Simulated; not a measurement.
# Ru3Zr3Si3, PBE: a self-consistent calculation at fixed positions

Program: an electronic-structure code (development build), plane waves with its own PAW datasets. The cell is strained, with displaced atoms. It was generated, and needn't be a real material.

## Input

Lengths are in Å, energies in eV and positions fractional. Keys for the starting density, mixing and convergence are left out.

```yaml
crystal:
  lattice:
    - [3.227263, 5.752734, -0.042426]
    - [-3.456235, 5.884931, -0.068006]
    - [0.014052, -0.035025, 3.681913]
  atoms:
    - { symbol: Ru, position: [0.236415, 0.75503, 0.052948] }
    - { symbol: Ru, position: [0.765254, 0.987089, 0.011419] }
    - { symbol: Ru, position: [0.00114, 0.238987, 0.967584] }
    - { symbol: Zr, position: [0.57049, 0.435584, 0.506174] }
    - { symbol: Zr, position: [0.425391, 0.001058, 0.504489] }
    - { symbol: Zr, position: [0.011011, 0.567879, 0.483363] }
    - { symbol: Si, position: [0.003488, 0.006462, 0.491316] }
    - { symbol: Si, position: [0.339893, 0.320965, 0.000683] }
    - { symbol: Si, position: [0.667278, 0.679387, 0.966429] }
kpoints:
  mp_grid: { grid: [3, 3, 5], shift: [0.0, 0.5, 0.5] }
magnetization:
  spin_polarized: false
scf:
  occupations: { method: gaussian, width: 0.0383 }
  lower_state_search: "off"
hamiltonian:
  pseudopotentials: { kind: paw }
  xc: pbe
basis:
  ecutwfc: 420
```

## Result

- Free energy: -32102.7285 eV per cell, -3566.9698 eV per atom (its zero depends on the PAW datasets)
- Energy extrapolated to zero smearing: -32102.7260 eV per cell
- Valence electrons: 96
- k-points at the start of the run: 23
- Spin: not polarised

Electrons near each atom are the smooth valence density's integral over a sphere (radii in Å: Ru 1.40, Zr 1.40, Si 1.40). The spheres may overlap, only waves up to 11 Å⁻¹ are summed, and the values aren't ionic charges.

| Atom | Electrons |
|---|---|
| Ru 1 | 15.39 |
| Ru 2 | 15.39 |
| Ru 3 | 15.35 |
| Zr 4 | 10.11 |
| Zr 5 | 10.18 |
| Zr 6 | 10.15 |
| Si 7 | 4.15 |
| Si 8 | 3.83 |
| Si 9 | 3.83 |

Long-wave Fourier components of the smooth valence density, as its integral over the cell times exp(-iG·r), in electrons:

| h k l | d, Å | Re | Im |
|---|---|---|---|
| 0 1 0 | 5.893 | 7.58 | 1.18 |
| 1 1 0 | 5.815 | 7.06 | 0.59 |
| 1 0 0 | 5.696 | 8.49 | -1.00 |
| 0 0 1 | 3.681 | 13.0 | -2.24 |
| 1 2 0 | 3.412 | -15.5 | 9.04 |
| 1 -1 0 | 3.340 | -11.2 | 9.40 |
| 2 1 0 | 3.297 | -11.6 | -8.16 |
| 0 1 -1 | 3.145 | 8.27 | 0.77 |
| 1 1 -1 | 3.137 | 8.84 | 3.70 |
| 0 1 1 | 3.100 | 19.2 | 0.10 |
| 1 0 -1 | 3.096 | 16.9 | 0.59 |
| 1 0 1 | 3.087 | 11.1 | 1.52 |
| 1 1 1 | 3.084 | 15.9 | -1.83 |
| 0 2 0 | 2.946 | 3.70 | 0.49 |

This state isn't known to be the ground state.
